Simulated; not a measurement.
# Au2Pb6, PBE: a self-consistent calculation at fixed positions

Program: an electronic-structure code (development build), plane waves with its own PAW datasets. The cell is a known structure type with other elements put in, at an estimated volume. It was generated, and needn't be a real material.

## Input

Lengths are in Å, energies in eV and positions fractional. Keys for the starting density, mixing and convergence are left out.

```yaml
crystal:
  lattice:
    - [6.473333, 0.0, 0.0]
    - [0.0, 6.473333, 0.0]
    - [0.0, 0.0, 6.473333]
  atoms:
    - { symbol: Au, position: [0.0, 0.0, 0.0] }
    - { symbol: Au, position: [0.5, 0.5, 0.5] }
    - { symbol: Pb, position: [0.25, 0.0, 0.5] }
    - { symbol: Pb, position: [0.5, 0.75, 0.0] }
    - { symbol: Pb, position: [0.75, 0.0, 0.5] }
    - { symbol: Pb, position: [0.5, 0.25, 0.0] }
    - { symbol: Pb, position: [0.0, 0.5, 0.75] }
    - { symbol: Pb, position: [0.0, 0.5, 0.25] }
kpoints:
  mp_grid: { grid: [3, 3, 3], shift: [0.5, 0.5, 0.5] }
magnetization:
  spin_polarized: false
scf:
  occupations: { method: fermi_dirac }
  lower_state_search: "off"
hamiltonian:
  pseudopotentials: { kind: paw }
  xc: pbe
basis:
  ecutwfc: 420
```

## Result

- Free energy: -97735.6476 eV per cell, -12216.9560 eV per atom (its zero depends on the PAW datasets)
- Energy extrapolated to zero smearing: -97735.5305 eV per cell
- Valence electrons: 122
- k-points at the start of the run: 4
- Spin: not polarised

Electrons near each atom are the smooth valence density's integral over a sphere (radii in Å: Au 1.40, Pb 1.40). The spheres may overlap, only waves up to 11 Å⁻¹ are summed, and the values aren't ionic charges.

| Atom | Electrons |
|---|---|
| Au 1 | 17.60 |
| Au 2 | 17.60 |
| Pb 3 | 11.87 |
| Pb 4 | 11.87 |
| Pb 5 | 11.87 |
| Pb 6 | 11.87 |
| Pb 7 | 11.87 |
| Pb 8 | 11.87 |

Long-wave Fourier components of the smooth valence density, as its integral over the cell times exp(-iG·r), in electrons:

| h k l | d, Å | Re | Im |
|---|---|---|---|
| 0 1 1 | 4.577 | 10.0 | 0.00 |
| 0 1 -1 | 4.577 | 10.0 | 0.00 |
| 1 0 1 | 4.577 | 10.0 | 0.00 |
| 1 0 -1 | 4.577 | 10.0 | 0.00 |
| 1 1 0 | 4.577 | 10.0 | 0.00 |
| 1 -1 0 | 4.577 | 10.0 | 0.00 |
| 0 0 2 | 3.237 | 41.1 | 0.00 |
| 0 2 0 | 3.237 | 41.1 | 0.00 |
| 2 0 0 | 3.237 | 41.1 | 0.00 |
| 0 1 2 | 2.895 | 28.6 | 0.00 |
| 0 1 -2 | 2.895 | 28.6 | 0.00 |
| 0 2 1 | 2.895 | -28.6 | 0.00 |
| 0 2 -1 | 2.895 | -28.6 | 0.00 |
| 1 0 2 | 2.895 | -28.6 | 0.00 |

This state isn't known to be the ground state.
